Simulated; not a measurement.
# Ba2Ta, r2SCAN: a self-consistent calculation at fixed positions

Program: an electronic-structure code (development build), plane waves with its own PAW datasets. The cell is a known structure type with other elements put in, at an estimated volume. It was generated, and needn't be a real material.

## Input

Lengths are in Å, energies in eV and positions fractional. Keys for the starting density, mixing and convergence are left out.

```yaml
crystal:
  lattice:
    - [0.0, 4.064427, 0.0]
    - [4.064427, 0.0, 0.0]
    - [2.032214, 2.032214, -7.349839]
  atoms:
    - { symbol: Ba, position: [0.37, 0.37, 0.26] }
    - { symbol: Ba, position: [0.63, 0.63, 0.74] }
    - { symbol: Ta, position: [0.0, 0.0, 0.0] }
kpoints:
  mp_grid: { grid: [5, 5, 3], shift: [0.5, 0.5, 0.5] }
magnetization:
  spin_polarized: false
scf:
  occupations: { method: gaussian, width: 0.0341 }
  lower_state_search: "off"
hamiltonian:
  pseudopotentials: { kind: paw }
  xc: r2scan
basis:
  ecutwfc: 500
```

## Result

- Free energy: -21869.4465 eV per cell, -7289.8155 eV per atom (its zero depends on the PAW datasets)
- Energy extrapolated to zero smearing: -21869.4442 eV per cell
- Valence electrons: 33
- k-points at the start of the run: 24
- Spin: not polarised

Electrons near each atom are the smooth valence density's integral over a sphere (radii in Å: Ba 1.40, Ta 1.40). The spheres may overlap, only waves up to 11 Å⁻¹ are summed, and the values aren't ionic charges.

| Atom | Electrons |
|---|---|
| Ba 1 | 7.42 |
| Ba 2 | 7.42 |
| Ta 3 | 10.88 |

Long-wave Fourier components of the smooth valence density, as its integral over the cell times exp(-iG·r), in electrons:

| h k l | d, Å | Re | Im |
|---|---|---|---|
| 0 0 1 | 7.350 | 10.6 | 0.00 |
| 0 1 0 | 3.917 | 1.55 | 0.00 |
| 0 1 1 | 3.917 | 1.55 | 0.00 |
| 1 0 0 | 3.917 | 1.55 | 0.00 |
| 1 0 1 | 3.917 | 1.55 | 0.00 |
| 0 0 2 | 3.675 | -1.41 | 0.00 |
| 0 1 2 | 3.128 | 12.3 | 0.00 |
| 0 1 -1 | 3.128 | 12.3 | 0.00 |
| 1 0 2 | 3.128 | 12.3 | 0.00 |
| 1 0 -1 | 3.128 | 12.3 | 0.00 |
| 1 1 1 | 2.874 | 12.4 | 0.00 |
| 1 -1 0 | 2.874 | 12.4 | 0.00 |
| 1 1 0 | 2.677 | 5.05 | 0.00 |
| 1 1 2 | 2.677 | 5.05 | 0.00 |

This state isn't known to be the ground state.
